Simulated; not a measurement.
# Si2Ir2La, PBE: a self-consistent calculation at fixed positions

Program: an electronic-structure code (development build), plane waves with its own PAW datasets. The cell matches entry 1539359 of the Crystallography Open Database, at 1.003 times its volume per atom.

## Input

Lengths are in Å, energies in eV and positions fractional. Keys for the starting density, mixing and convergence are left out.

```yaml
crystal:
  lattice:
    - [0.0, 4.098603, 0.0]
    - [4.098603, 0.0, 0.0]
    - [2.049301, 2.049301, -5.129761]
  atoms:
    - { symbol: Si, position: [0.373, 0.373, 0.254] }
    - { symbol: Si, position: [0.627, 0.627, 0.746] }
    - { symbol: Ir, position: [0.75, 0.25, 0.5] }
    - { symbol: Ir, position: [0.25, 0.75, 0.5] }
    - { symbol: La, position: [0.0, 0.0, 0.0] }
kpoints:
  mp_grid: { grid: [5, 5, 4], shift: [0.5, 0.5, 0.0] }
magnetization:
  spin_polarized: false
scf:
  occupations: { method: fermi_dirac }
  lower_state_search: "off"
hamiltonian:
  pseudopotentials: { kind: paw }
  xc: pbe
basis:
  ecutwfc: 420
```

## Result

- Free energy: -31397.5024 eV per cell, -6279.5005 eV per atom (its zero depends on the PAW datasets)
- Energy extrapolated to zero smearing: -31397.4722 eV per cell
- Valence electrons: 53
- k-points at the start of the run: 33
- Spin: not polarised

Electrons near each atom are the smooth valence density's integral over a sphere (radii in Å: Si 1.40, Ir 1.40, La 1.40). The spheres may overlap, only waves up to 11 Å⁻¹ are summed, and the values aren't ionic charges.

| Atom | Electrons |
|---|---|
| Si 1 | 3.99 |
| Si 2 | 3.99 |
| Ir 3 | 16.26 |
| Ir 4 | 16.26 |
| La 5 | 8.29 |

Long-wave Fourier components of the smooth valence density, as its integral over the cell times exp(-iG·r), in electrons:

| h k l | d, Å | Re | Im |
|---|---|---|---|
| 0 0 1 | 5.130 | -20.7 | 0.00 |
| 0 1 0 | 3.806 | 3.14 | 0.00 |
| 0 1 1 | 3.806 | 3.14 | 0.00 |
| 1 0 0 | 3.806 | 3.14 | 0.00 |
| 1 0 1 | 3.806 | 3.14 | 0.00 |
| 1 -1 0 | 2.898 | -13.6 | 0.00 |
| 1 1 1 | 2.898 | -13.6 | 0.00 |
| 0 1 2 | 2.626 | 4.10 | 0.00 |
| 0 1 -1 | 2.626 | 4.09 | 0.00 |
| 1 0 2 | 2.626 | 4.10 | 0.00 |
| 1 0 -1 | 2.626 | 4.09 | 0.00 |
| 0 0 2 | 2.565 | 18.1 | 0.00 |
| 1 1 0 | 2.523 | 19.1 | 0.00 |
| 1 -1 1 | 2.523 | 19.1 | 0.00 |

This state isn't known to be the ground state.
